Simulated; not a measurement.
# Sr2Ag2Sn2, r2SCAN: a self-consistent calculation at fixed positions

Program: an electronic-structure code (development build), plane waves with its own PAW datasets. The cell is a known structure type with other elements put in, at an estimated volume, with no exact symmetry. It was generated, and needn't be a real material.

## Input

Lengths are in Å, energies in eV and positions fractional. Keys for the starting density, mixing and convergence are left out.

```yaml
crystal:
  lattice:
    - [4.8704326, -0.03329891, 0.0361742]
    - [-2.46405334, 4.15993804, -0.02633964]
    - [0.062911, -0.01657296, 8.46423956]
  atoms:
    - { symbol: Sr, position: [0.02209, 0.991679, 0.009531] }
    - { symbol: Sr, position: [0.022479, 0.028091, 0.492074] }
    - { symbol: Ag, position: [0.348623, 0.671554, 0.252293] }
    - { symbol: Ag, position: [0.663742, 0.337696, 0.784128] }
    - { symbol: Sn, position: [0.342245, 0.692092, 0.770117] }
    - { symbol: Sn, position: [0.687698, 0.364407, 0.254653] }
kpoints:
  mp_grid: { grid: [4, 4, 2], shift: [0.5, 0.0, 0.5] }
magnetization:
  spin_polarized: false
scf:
  occupations: { method: gaussian, width: 0.0137 }
  lower_state_search: "off"
hamiltonian:
  pseudopotentials: { kind: paw }
  xc: r2scan
basis:
  ecutwfc: 500
```

## Result

- Free energy: -34398.2859 eV per cell, -5733.0476 eV per atom (its zero depends on the PAW datasets)
- Energy extrapolated to zero smearing: -34398.2859 eV per cell
- Valence electrons: 86
- k-points at the start of the run: 16
- Spin: not polarised

Electrons near each atom are the smooth valence density's integral over a sphere (radii in Å: Sr 1.40, Ag 1.40, Sn 1.40). The spheres may overlap, only waves up to 11 Å⁻¹ are summed, and the values aren't ionic charges.

| Atom | Electrons |
|---|---|
| Sr 1 | 8.03 |
| Sr 2 | 7.98 |
| Ag 3 | 18.12 |
| Ag 4 | 18.11 |
| Sn 5 | 12.30 |
| Sn 6 | 12.34 |

Long-wave Fourier components of the smooth valence density, as its integral over the cell times exp(-iG·r), in electrons:

| h k l | d, Å | Re | Im |
|---|---|---|---|
| 0 0 1 | 8.463 | 4.83 | -1.48 |
| 0 0 2 | 4.232 | -37.0 | 9.91 |
| 1 -1 0 | 4.224 | -12.0 | -1.77 |
| 1 0 0 | 4.173 | -13.9 | -0.21 |
| 0 1 0 | 4.143 | -13.2 | 1.53 |
| 1 -1 1 | 3.802 | 7.07 | -5.09 |
| 1 0 1 | 3.759 | -9.03 | 0.45 |
| 1 -1 -1 | 3.757 | -11.1 | -0.93 |
| 1 0 -1 | 3.727 | 5.03 | 2.62 |
| 0 1 -1 | 3.727 | -10.2 | -1.93 |
| 0 1 1 | 3.716 | 6.86 | 1.62 |
| 1 -1 2 | 3.012 | 31.2 | -5.00 |
| 1 0 2 | 2.988 | 26.7 | -6.03 |
| 1 -1 -2 | 2.968 | 24.9 | 3.14 |

This state isn't known to be the ground state.
